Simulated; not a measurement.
# FAu2Sn, r2SCAN: a self-consistent calculation at fixed positions

Program: an electronic-structure code (development build), plane waves with its own PAW datasets. The cell is a known structure type with other elements put in, then strained and with its atoms displaced. It was generated, and needn't be a real material.

## Input

Lengths are in Å, energies in eV and positions fractional. Keys for the starting density, mixing and convergence are left out.

```yaml
crystal:
  lattice:
    - [-0.139158, 3.358035, 3.358787]
    - [3.210236, -0.036437, 3.256067]
    - [3.198357, 3.243435, -0.024558]
  atoms:
    - { symbol: F, position: [0.488027, 0.509476, 0.484128] }
    - { symbol: Au, position: [0.776519, 0.728396, 0.738381] }
    - { symbol: Sn, position: [0.008202, 0.000716, 0.02651] }
    - { symbol: Au, position: [0.242576, 0.274657, 0.24092] }
kpoints:
  mp_grid: { grid: [5, 5, 5], shift: [0.0, 0.5, 0.5] }
magnetization:
  spin_polarized: false
scf:
  occupations: { method: fermi_dirac }
  lower_state_search: "off"
hamiltonian:
  pseudopotentials: { kind: paw }
  xc: r2scan
basis:
  ecutwfc: 500
```

## Result

- Free energy: -33173.9547 eV per cell, -8293.4887 eV per atom (its zero depends on the PAW datasets)
- Energy extrapolated to zero smearing: -33173.9353 eV per cell
- Valence electrons: 59
- k-points at the start of the run: 63
- Spin: not polarised

Electrons near each atom are the smooth valence density's integral over a sphere (radii in Å: F 0.96, Au 1.40, Sn 1.40). The spheres may overlap, only waves up to 11 Å⁻¹ are summed, and the values aren't ionic charges.

| Atom | Electrons |
|---|---|
| F 1 | 6.64 |
| Au 2 | 17.77 |
| Sn 3 | 12.21 |
| Au 4 | 17.77 |

Long-wave Fourier components of the smooth valence density, as its integral over the cell times exp(-iG·r), in electrons:

| h k l | d, Å | Re | Im |
|---|---|---|---|
| 1 0 0 | 3.953 | 6.72 | -1.14 |
| 0 1 0 | 3.793 | -0.53 | 0.36 |
| 0 0 1 | 3.774 | 3.13 | -2.19 |
| 1 1 1 | 3.736 | 4.49 | -2.78 |
| 1 1 0 | 3.317 | -10.8 | 1.36 |
| 1 0 1 | 3.316 | -11.0 | -1.07 |
| 0 1 1 | 3.270 | -10.5 | -2.66 |
| 1 -1 0 | 2.382 | 28.9 | -0.56 |
| 1 0 -1 | 2.374 | 29.1 | -1.65 |
| 2 1 1 | 2.372 | 29.0 | -2.00 |
| 0 1 -1 | 2.320 | 28.3 | -1.05 |
| 1 2 1 | 2.286 | 27.6 | -1.36 |
| 1 1 2 | 2.277 | 27.4 | -0.28 |
| 2 0 1 | 2.042 | -1.82 | -2.30 |

This state isn't known to be the ground state.
